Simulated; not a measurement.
# TaAl3, HSE06 with spin-orbit coupling: a self-consistent calculation at fixed positions

Program: an electronic-structure code (development build), plane waves with its own PAW datasets. The cell is strained, with displaced atoms. It was generated, and needn't be a real material.

## Input

Lengths are in Å, energies in eV and positions fractional. Keys for the starting density, mixing and convergence are left out.

```yaml
crystal:
  lattice:
    - [-0.02224, 3.732992, 0.039493]
    - [3.722918, -0.02224, -0.0146]
    - [1.866569, 1.811473, -4.10657]
  atoms:
    - { symbol: Ta, position: [0.487999, 0.492055, 0.960937] }
    - { symbol: Al, position: [0.065489, 0.99723, 0.949558] }
    - { symbol: Al, position: [0.718439, 0.258201, 0.533103] }
    - { symbol: Al, position: [0.320237, 0.730743, 0.493908] }
kpoints:
  mp_grid: { grid: [3, 3, 3], shift: [0, 0, 0] }
magnetization:
  noncollinear: true
  spin_orbit: true
scf:
  occupations: { method: fermi_dirac }
hamiltonian:
  pseudopotentials: { kind: paw_fr }
  xc: hse06
basis:
  ecutwfc: 420
```

## Result

The hybrid ran on the mesh above. Its free energy and density were then corrected to a 5×5×5 mesh, by adding the change that a PBE run showed between the two meshes.

- Free energy: -11550.6291 eV per cell, -2887.6573 eV per atom (its zero depends on the PAW datasets)
- Valence electrons: 22
- k-points at the start of the run: 14
- Spin: spinor wavefunctions, with every site's spin moment under 0.01 μB

Electrons near each atom are the smooth valence density's integral over a sphere (radii in Å: Ta 1.40, Al 1.40). The spheres may overlap, only waves up to 11 Å⁻¹ are summed, and the values aren't ionic charges.

| Atom | Electrons |
|---|---|
| Ta 1 | 11.69 |
| Al 2 | 2.76 |
| Al 3 | 2.78 |
| Al 4 | 2.72 |

Long-wave Fourier components of the smooth valence density, as its integral over the cell times exp(-iG·r), in electrons:

| h k l | d, Å | Re | Im |
|---|---|---|---|
| 0 0 1 | 4.118 | 7.29 | 2.89 |
| 1 0 0 | 3.427 | -7.50 | -0.91 |
| 0 1 1 | 3.402 | -6.16 | -2.01 |
| 0 1 0 | 3.382 | -6.94 | -0.37 |
| 1 0 1 | 3.373 | -6.00 | -2.66 |
| 1 -1 0 | 2.651 | 5.41 | 0.09 |
| 1 1 1 | 2.620 | 4.88 | 2.09 |
| 1 -1 -1 | 2.250 | 4.10 | -0.93 |
| 1 0 -1 | 2.234 | -4.07 | 0.75 |
| 1 1 0 | 2.220 | 4.09 | 0.52 |
| 0 1 2 | 2.218 | -3.49 | -2.08 |
| 1 -1 1 | 2.209 | 3.83 | 1.12 |
| 0 1 -1 | 2.201 | -3.95 | 0.81 |
| 1 1 2 | 2.201 | 3.16 | 2.34 |

This state isn't known to be the ground state.
